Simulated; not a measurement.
# Ru3B6Yb2, PBE: a self-consistent calculation at fixed positions

Program: an electronic-structure code (development build), plane waves with its own PAW datasets. The cell is a known structure type with other elements put in, then strained and with its atoms displaced. It was generated, and needn't be a real material.

## Input

Lengths are in Å, energies in eV and positions fractional. Keys for the starting density, mixing and convergence are left out.

```yaml
crystal:
  lattice:
    - [3.899435, 4.315069, 0.003666]
    - [3.886965, -4.304015, 0.01465]
    - [-0.008268, 0.004395, -3.513088]
  atoms:
    - { symbol: Ru, position: [0.238455, 0.229948, 0.000755] }
    - { symbol: Ru, position: [0.759656, 0.767419, 0.00218] }
    - { symbol: B, position: [0.391557, 0.073546, 0.497874] }
    - { symbol: B, position: [0.604595, 0.923908, 0.497103] }
    - { symbol: B, position: [0.078899, 0.387738, 0.517156] }
    - { symbol: B, position: [0.928352, 0.610634, 0.484069] }
    - { symbol: B, position: [0.376644, 0.379386, 0.511851] }
    - { symbol: B, position: [0.6274, 0.624587, 0.494724] }
    - { symbol: Yb, position: [0.269405, 0.731959, 0.99589] }
    - { symbol: Yb, position: [0.727637, 0.27604, 0.000185] }
    - { symbol: Ru, position: [0.007264, 0.996307, 0.501271] }
kpoints:
  mp_grid: { grid: [3, 3, 5], shift: [0.0, 0.0, 0.5] }
magnetization:
  spin_polarized: false
scf:
  occupations: { method: fermi_dirac }
  lower_state_search: "off"
hamiltonian:
  pseudopotentials: { kind: paw }
  xc: pbe
basis:
  ecutwfc: 420
```

## Result

- Free energy: -46164.0333 eV per cell, -4196.7303 eV per atom (its zero depends on the PAW datasets)
- Energy extrapolated to zero smearing: -46163.8770 eV per cell
- Valence electrons: 114
- k-points at the start of the run: 23
- Spin: not polarised

Electrons near each atom are the smooth valence density's integral over a sphere (radii in Å: Ru 1.40, B 1.15, Yb 1.40). The spheres may overlap, only waves up to 11 Å⁻¹ are summed, and the values aren't ionic charges.

| Atom | Electrons |
|---|---|
| Ru 1 | 15.96 |
| Ru 2 | 15.94 |
| B 3 | 3.45 |
| B 4 | 3.41 |
| B 5 | 3.38 |
| B 6 | 3.36 |
| B 7 | 3.41 |
| B 8 | 3.46 |
| Yb 9 | 22.31 |
| Yb 10 | 22.28 |
| Ru 11 | 15.71 |

Long-wave Fourier components of the smooth valence density, as its integral over the cell times exp(-iG·r), in electrons:

| h k l | d, Å | Re | Im |
|---|---|---|---|
| 1 0 0 | 5.786 | 7.15 | -0.78 |
| 0 1 0 | 5.769 | 8.32 | 0.56 |
| 1 -1 0 | 4.309 | 0.21 | -2.18 |
| 1 1 0 | 3.893 | 18.7 | -1.20 |
| 0 0 1 | 3.513 | 36.5 | 0.36 |
| 0 1 -1 | 3.007 | -10.3 | -0.06 |
| 1 0 -1 | 3.005 | -11.8 | 0.47 |
| 1 0 1 | 3.001 | -10.2 | 0.50 |
| 0 1 1 | 2.994 | -10.3 | -0.22 |
| 2 0 0 | 2.893 | -37.9 | -1.73 |
| 0 2 0 | 2.885 | -37.3 | 1.72 |
| 1 -1 1 | 2.726 | -21.6 | -0.87 |
| 1 -1 -1 | 2.720 | -20.9 | -0.09 |
| 2 -1 0 | 2.698 | 18.7 | -0.46 |

This state isn't known to be the ground state.
